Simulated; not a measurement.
# Li2Ca2N2, r2SCAN: a self-consistent calculation at fixed positions

Program: an electronic-structure code (development build), plane waves with its own PAW datasets. The cell is a known structure type with other elements put in, then strained and with its atoms displaced. It was generated, and needn't be a real material.

## Input

Lengths are in Å, energies in eV and positions fractional. Keys for the starting density, mixing and convergence are left out.

```yaml
crystal:
  lattice:
    - [3.48119, 0.018165, 0.000265]
    - [0.018165, 3.508276, -0.032724]
    - [0.000561, -0.069279, 7.451629]
  atoms:
    - { symbol: Li, position: [0.008942, 0.492939, 0.085606] }
    - { symbol: Li, position: [0.520022, 0.973705, 0.930019] }
    - { symbol: Ca, position: [0.991509, 0.475817, 0.644439] }
    - { symbol: Ca, position: [0.510353, 0.993355, 0.361428] }
    - { symbol: "N", position: [0.005069, 0.52287, 0.342516] }
    - { symbol: "N", position: [0.489124, 0.00569, 0.672994] }
kpoints:
  mp_grid: { grid: [5, 5, 3], shift: [0.0, 0.0, 0.0] }
magnetization:
  spin_polarized: false
scf:
  occupations: { method: tetrahedron }
  lower_state_search: "off"
hamiltonian:
  pseudopotentials: { kind: paw }
  xc: r2scan
basis:
  ecutwfc: 500
```

## Result

- Free energy: -4825.4407 eV per cell, -804.2401 eV per atom (its zero depends on the PAW datasets)
- Valence electrons: 36
- k-points at the start of the run: 38
- Spin: not polarised

Electrons near each atom are the smooth valence density's integral over a sphere (radii in Å: Li 1.40, Ca 1.40, N 1.02). The spheres may overlap, only waves up to 11 Å⁻¹ are summed, and the values aren't ionic charges.

| Atom | Electrons |
|---|---|
| Li 1 | 2.98 |
| Li 2 | 2.96 |
| Ca 3 | 8.72 |
| Ca 4 | 8.70 |
| N 5 | 4.75 |
| N 6 | 4.72 |

Long-wave Fourier components of the smooth valence density, as the integral over the cell of the density times exp(-iG·r), in electrons:

| h k l | d, Å | Re | Im |
|---|---|---|---|
| 0 0 1 | 7.451 | -11.5 | 0.22 |
| 0 0 2 | 3.725 | -4.76 | 0.31 |
| 0 1 0 | 3.508 | 0.07 | -0.04 |
| 1 0 0 | 3.481 | 0.04 | 0.48 |
| 0 1 -1 | 3.197 | -1.14 | 1.30 |
| 1 0 1 | 3.154 | -0.22 | 0.79 |
| 1 0 -1 | 3.153 | -0.25 | -1.08 |
| 0 1 1 | 3.151 | 1.44 | -0.56 |
| 0 1 -2 | 2.578 | 1.78 | -7.14 |
| 1 0 2 | 2.544 | -0.52 | -7.15 |
| 1 0 -2 | 2.543 | 0.24 | 7.37 |
| 0 1 2 | 2.530 | -1.55 | 7.38 |
| 1 1 0 | 2.484 | -18.4 | -0.47 |
| 0 0 3 | 2.484 | 14.4 | -1.34 |

This state isn't known to be the ground state.
